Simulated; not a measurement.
# F12Ag2Pd2, PBE: a self-consistent calculation at fixed positions

Program: an electronic-structure code (development build), plane waves with its own PAW datasets. The cell is strained, with displaced atoms. It was generated, and needn't be a real material.

## Input

Lengths are in Å, energies in eV and positions fractional. Keys for the starting density, mixing and convergence are left out.

```yaml
crystal:
  lattice:
    - [2.481866, 4.499335, -0.035581]
    - [-5.107715, -0.034021, 0.039748]
    - [-2.389242, -1.36394, 9.822843]
  atoms:
    - { symbol: F, position: [0.351506, 0.920131, 0.126943] }
    - { symbol: F, position: [0.648789, 0.051536, 0.866982] }
    - { symbol: F, position: [0.02355, 0.464406, 0.376407] }
    - { symbol: F, position: [0.952162, 0.519937, 0.637388] }
    - { symbol: Ag, position: [0.516699, 0.515918, 0.494489] }
    - { symbol: F, position: [0.746707, 0.898013, 0.341352] }
    - { symbol: F, position: [0.236758, 0.134728, 0.619618] }
    - { symbol: Ag, position: [0.994332, 0.015301, 0.00641] }
    - { symbol: F, position: [0.427295, 0.187302, 0.366348] }
    - { symbol: F, position: [0.554287, 0.800831, 0.630673] }
    - { symbol: F, position: [0.974967, 0.28776, 0.138691] }
    - { symbol: F, position: [0.003682, 0.746587, 0.859506] }
    - { symbol: F, position: [0.65753, 0.532986, 0.133954] }
    - { symbol: F, position: [0.346258, 0.448276, 0.854401] }
    - { symbol: Pd, position: [0.662099, 0.206811, 0.258592] }
    - { symbol: Pd, position: [0.326948, 0.816299, 0.746092] }
kpoints:
  mp_grid: { grid: [4, 4, 2], shift: [0.5, 0.0, 0.0] }
magnetization:
  spin_polarized: false
scf:
  occupations: { method: fermi_dirac }
  lower_state_search: "off"
hamiltonian:
  pseudopotentials: { kind: paw }
  xc: pbe
basis:
  ecutwfc: 420
```

## Result

- Free energy: -38811.7137 eV per cell, -2425.7321 eV per atom (its zero depends on the PAW datasets)
- Energy extrapolated to zero smearing: -38811.5567 eV per cell
- Valence electrons: 158
- k-points at the start of the run: 16
- Spin: not polarised

Electrons near each atom are the smooth valence density's integral over a sphere (radii in Å: F 0.96, Ag 1.40, Pd 1.40). The spheres may overlap, only waves up to 11 Å⁻¹ are summed, and the values aren't ionic charges.

| Atom | Electrons |
|---|---|
| F 1 | 6.61 |
| F 2 | 6.71 |
| F 3 | 6.62 |
| F 4 | 6.61 |
| Ag 5 | 17.84 |
| F 6 | 6.74 |
| F 7 | 6.64 |
| Ag 8 | 17.80 |
| F 9 | 6.76 |
| F 10 | 6.69 |
| F 11 | 6.61 |
| F 12 | 6.58 |
| F 13 | 6.70 |
| F 14 | 6.61 |
| Pd 15 | 18.38 |
| Pd 16 | 17.71 |

Long-wave Fourier components of the smooth valence density, as its integral over the cell times exp(-iG·r), in electrons:

| h k l | d, Å | Re | Im |
|---|---|---|---|
| 0 0 1 | 9.799 | -1.73 | -1.49 |
| 0 0 2 | 4.899 | -7.38 | -0.12 |
| 1 0 0 | 4.439 | -14.6 | 2.85 |
| 0 1 0 | 4.406 | 8.20 | -1.52 |
| 1 -1 -1 | 4.364 | 4.81 | 1.01 |
| 1 0 -1 | 4.274 | -1.39 | -0.63 |
| 0 1 1 | 4.264 | -4.74 | 0.59 |
| 1 -1 0 | 4.246 | -3.49 | -0.13 |
| 1 0 1 | 3.846 | 54.9 | 1.36 |
| 0 1 -1 | 3.811 | 58.4 | -1.30 |
| 1 -1 -2 | 3.769 | 55.1 | 1.81 |
| 1 -1 1 | 3.553 | -4.88 | 2.50 |
| 0 1 2 | 3.551 | -4.69 | 0.05 |
| 1 0 -2 | 3.545 | 16.9 | 2.18 |

This state isn't known to be the ground state.
